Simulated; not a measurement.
# Yb4Au4Sb4, r2SCAN: a self-consistent calculation at fixed positions

Program: an electronic-structure code (development build), plane waves with its own PAW datasets. The cell matches entry 1510287 of the Crystallography Open Database, at 1.024 times its volume per atom.

## Input

Lengths are in Å, energies in eV and positions fractional. Keys for the starting density, mixing and convergence are left out.

```yaml
crystal:
  lattice:
    - [4.48782046, 0.0, 8.05932718]
    - [-2.24391023, 3.88657147, 0.0]
    - [4.48782046, 0.0, -8.05932718]
  atoms:
    - { symbol: Yb, position: [0.125, 0.0, 0.875] }
    - { symbol: Yb, position: [0.625, 0.0, 0.375] }
    - { symbol: Yb, position: [0.375, 0.0, 0.625] }
    - { symbol: Yb, position: [0.875, 0.0, 0.125] }
    - { symbol: Au, position: [0.18865, 0.6667, 0.14465] }
    - { symbol: Au, position: [0.68865, 0.6667, 0.64465] }
    - { symbol: Au, position: [0.1053, 0.3333, 0.5613] }
    - { symbol: Au, position: [0.6053, 0.3333, 0.0613] }
    - { symbol: Sb, position: [0.40665, 0.6667, 0.92665] }
    - { symbol: Sb, position: [0.90665, 0.6667, 0.42665] }
    - { symbol: Sb, position: [0.3233, 0.3333, 0.3433] }
    - { symbol: Sb, position: [0.8233, 0.3333, 0.8433] }
kpoints:
  mp_grid: { grid: [3, 5, 3], shift: [0.5, 0.0, 0.5] }
magnetization:
  spin_polarized: true
scf:
  occupations: { method: gaussian, width: 0.0331 }
hamiltonian:
  pseudopotentials: { kind: paw }
  xc: r2scan
basis:
  ecutwfc: 500
```

## Result

- Free energy: -133884.2562 eV per cell, -11157.0213 eV per atom (its zero depends on the PAW datasets)
- Energy extrapolated to zero smearing: -133884.2551 eV per cell
- Valence electrons: 232
- k-points at the start of the run: 23
- Spin: collinear, with every site's spin moment under 0.01 μB

Electrons near each atom are the smooth valence density's integral over a sphere (radii in Å: Yb 1.40, Au 1.40, Sb 1.40). The spheres may overlap, only waves up to 11 Å⁻¹ are summed, and the values aren't ionic charges.

| Atom | Electrons |
|---|---|
| Yb 1 | 22.05 |
| Yb 2 | 22.05 |
| Yb 3 | 22.05 |
| Yb 4 | 22.05 |
| Au 5 | 18.07 |
| Au 6 | 18.07 |
| Au 7 | 18.07 |
| Au 8 | 18.07 |
| Sb 9 | 13.35 |
| Sb 10 | 13.35 |
| Sb 11 | 13.35 |
| Sb 12 | 13.35 |

Long-wave Fourier components of the smooth valence density, as its integral over the cell times exp(-iG·r), in electrons:

| h k l | d, Å | Re | Im |
|---|---|---|---|
| 2 0 -2 | 4.030 | 15.2 | -19.4 |
| 0 1 0 | 3.887 | 25.1 | 0.00 |
| 1 0 1 | 3.887 | 25.1 | -0.02 |
| 1 -1 1 | 3.887 | 25.1 | -0.02 |
| 1 1 -1 | 3.501 | 17.0 | 9.70 |
| 1 -1 -1 | 3.501 | -17.0 | -9.70 |
| 0 0 2 | 3.501 | 17.0 | -9.69 |
| 0 1 -2 | 3.501 | -17.0 | -9.69 |
| 2 0 0 | 3.501 | -17.0 | -9.70 |
| 2 -1 0 | 3.501 | 17.0 | 9.70 |
| 2 1 -2 | 2.797 | -98.0 | 7.28 |
| 2 -1 -2 | 2.797 | -98.0 | 7.28 |
| 1 0 -3 | 2.797 | -98.0 | 7.29 |
| 1 1 -3 | 2.797 | -98.0 | 7.29 |

This state isn't known to be the ground state.
